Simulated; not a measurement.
# Yb2Bi4Mg4, a composed functional: a self-consistent calculation at fixed positions

Program: an electronic-structure code (development build), plane waves with its own PAW datasets. The cell is disordered. It was generated, and needn't be a real material.

## Input

Lengths are in Å, energies in eV and positions fractional. Keys for the starting density, mixing and convergence are left out.

```yaml
crystal:
  lattice:
    - [6.443485, 0.17479, -0.192076]
    - [0.725874, 7.865197, 0.441833]
    - [1.153595, -0.779882, 6.511091]
  atoms:
    - { symbol: Yb, position: [0.678716, 0.041734, 0.292376] }
    - { symbol: Yb, position: [0.099744, 0.805711, 0.530236] }
    - { symbol: Bi, position: [0.569513, 0.83429, 0.710389] }
    - { symbol: Bi, position: [0.790842, 0.468088, 0.655918] }
    - { symbol: Bi, position: [0.437853, 0.313668, 0.983812] }
    - { symbol: Bi, position: [0.17542, 0.232556, 0.431042] }
    - { symbol: Mg, position: [0.062368, 0.636802, 0.033216] }
    - { symbol: Mg, position: [0.961306, 0.276031, 0.999327] }
    - { symbol: Mg, position: [0.25205, 0.963596, 0.07699] }
    - { symbol: Mg, position: [0.580622, 0.647695, 0.153339] }
kpoints:
  mp_grid: { grid: [3, 3, 3], shift: [0.0, 0.0, 0.5] }
magnetization:
  spin_polarized: false
scf:
  occupations: { method: fermi_dirac }
  lower_state_search: standard
hamiltonian:
  pseudopotentials: { kind: paw }
  xc: { exchange: r2scan, correlation: pbe }
basis:
  ecutwfc: 500
```

## Result

- Free energy: -84949.9529 eV per cell, -8494.9953 eV per atom (its zero depends on the PAW datasets)
- Energy extrapolated to zero smearing: -84949.8197 eV per cell
- Valence electrons: 148
- k-points at the start of the run: 14
- Spin: not polarised

Electrons near each atom are the smooth valence density's integral over a sphere (radii in Å: Yb 1.40, Bi 1.40, Mg 1.40). The spheres may overlap, only waves up to 11 Å⁻¹ are summed, and the values aren't ionic charges.

| Atom | Electrons |
|---|---|
| Yb 1 | 21.92 |
| Yb 2 | 21.90 |
| Bi 3 | 12.87 |
| Bi 4 | 12.83 |
| Bi 5 | 12.84 |
| Bi 6 | 12.83 |
| Mg 7 | 8.75 |
| Mg 8 | 8.77 |
| Mg 9 | 8.86 |
| Mg 10 | 8.73 |

Long-wave Fourier components of the smooth valence density, as its integral over the cell times exp(-iG·r), in electrons:

| h k l | d, Å | Re | Im |
|---|---|---|---|
| 0 1 0 | 7.841 | 15.0 | 5.74 |
| 0 0 1 | 6.579 | -5.17 | -11.2 |
| 1 0 0 | 6.335 | 2.73 | 2.37 |
| 1 1 0 | 5.259 | -6.11 | 1.16 |
| 0 1 -1 | 5.205 | -2.72 | 5.84 |
| 1 0 1 | 4.941 | -16.0 | 3.19 |
| 0 1 1 | 4.889 | -27.2 | -35.9 |
| 1 -1 0 | 4.652 | -10.9 | -7.69 |
| 1 1 1 | 4.277 | 15.2 | -4.33 |
| 1 0 -1 | 4.260 | -16.5 | -6.80 |
| 1 -1 1 | 4.090 | 17.5 | 4.36 |
| 1 1 -1 | 3.957 | -21.7 | -4.79 |
| 0 2 0 | 3.920 | -14.3 | 11.3 |
| 1 -1 -1 | 3.561 | -12.9 | 5.42 |

This state isn't known to be the ground state.
